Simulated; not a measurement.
# Pb2Br2F2, a composed functional: a self-consistent calculation at fixed positions

Program: an electronic-structure code (development build), plane waves with its own PAW datasets. The cell is a slab in vacuum. It was generated, and needn't be a real material.

## Input

Lengths are in Å, energies in eV and positions fractional. Keys for the starting density, mixing and convergence are left out.

```yaml
crystal:
  lattice:
    - [7.714249, 0.0, 0.0]
    - [-0.030453, 4.445617, 0.0]
    - [0.0, 0.0, 14.85287]
  atoms:
    - { symbol: Pb, position: [0.168662, 0.004267, 0.202502] }
    - { symbol: Pb, position: [0.821157, 0.459543, 0.056005] }
    - { symbol: Br, position: [0.605636, 0.010838, 0.195833] }
    - { symbol: Br, position: [0.325496, 0.552482, 0.063317] }
    - { symbol: F, position: [0.999747, 0.450505, 0.190548] }
    - { symbol: F, position: [0.968383, 0.997576, 0.065055] }
kpoints:
  mp_grid: { grid: [3, 4, 1], shift: [0.5, 0.5, 0.0] }
magnetization:
  spin_polarized: false
scf:
  occupations: { method: gaussian, width: 0.0188 }
  lower_state_search: "off"
hamiltonian:
  pseudopotentials: { kind: paw }
  xc: { exchange: { b88: 0.89, pbe: 0.11 }, correlation: pbesol }
basis:
  ecutwfc: 420
```

## Result

- Free energy: -31149.1049 eV per cell, -5191.5175 eV per atom (its zero depends on the PAW datasets)
- Energy extrapolated to zero smearing: -31149.1049 eV per cell
- Valence electrons: 56
- k-points at the start of the run: 6
- Spin: not polarised

Electrons near each atom are the smooth valence density's integral over a sphere (radii in Å: Pb 1.40, Br 1.40, F 0.96). The spheres may overlap, only waves up to 11 Å⁻¹ are summed, and the values aren't ionic charges.

| Atom | Electrons |
|---|---|
| Pb 1 | 11.69 |
| Pb 2 | 11.69 |
| Br 3 | 5.99 |
| Br 4 | 6.00 |
| F 5 | 6.66 |
| F 6 | 6.65 |

Long-wave Fourier components of the smooth valence density, as the integral over the cell of the density times exp(-iG·r), in electrons:

| h k l | d, Å | Re | Im |
|---|---|---|---|
| 0 0 1 | 14.853 | 34.1 | -35.9 |
| 1 0 0 | 7.714 | 16.9 | 0.00 |
| 0 0 2 | 7.426 | -1.63 | -32.7 |
| 1 0 1 | 6.846 | 6.89 | -6.33 |
| 1 0 -1 | 6.846 | 15.0 | 15.0 |
| 1 0 2 | 5.350 | 0.99 | -0.68 |
| 1 0 -2 | 5.350 | -0.22 | 20.8 |
| 0 0 3 | 4.951 | -9.19 | -7.96 |
| 0 1 0 | 4.446 | 0.88 | -3.37 |
| 0 1 1 | 4.259 | -7.40 | -7.25 |
| 0 1 -1 | 4.259 | -2.25 | 3.91 |
| 1 0 3 | 4.167 | 5.92 | 3.80 |
| 1 0 -3 | 4.167 | -11.6 | 11.0 |
| 1 -1 0 | 3.863 | -3.89 | -5.40 |

This state isn't known to be the ground state.
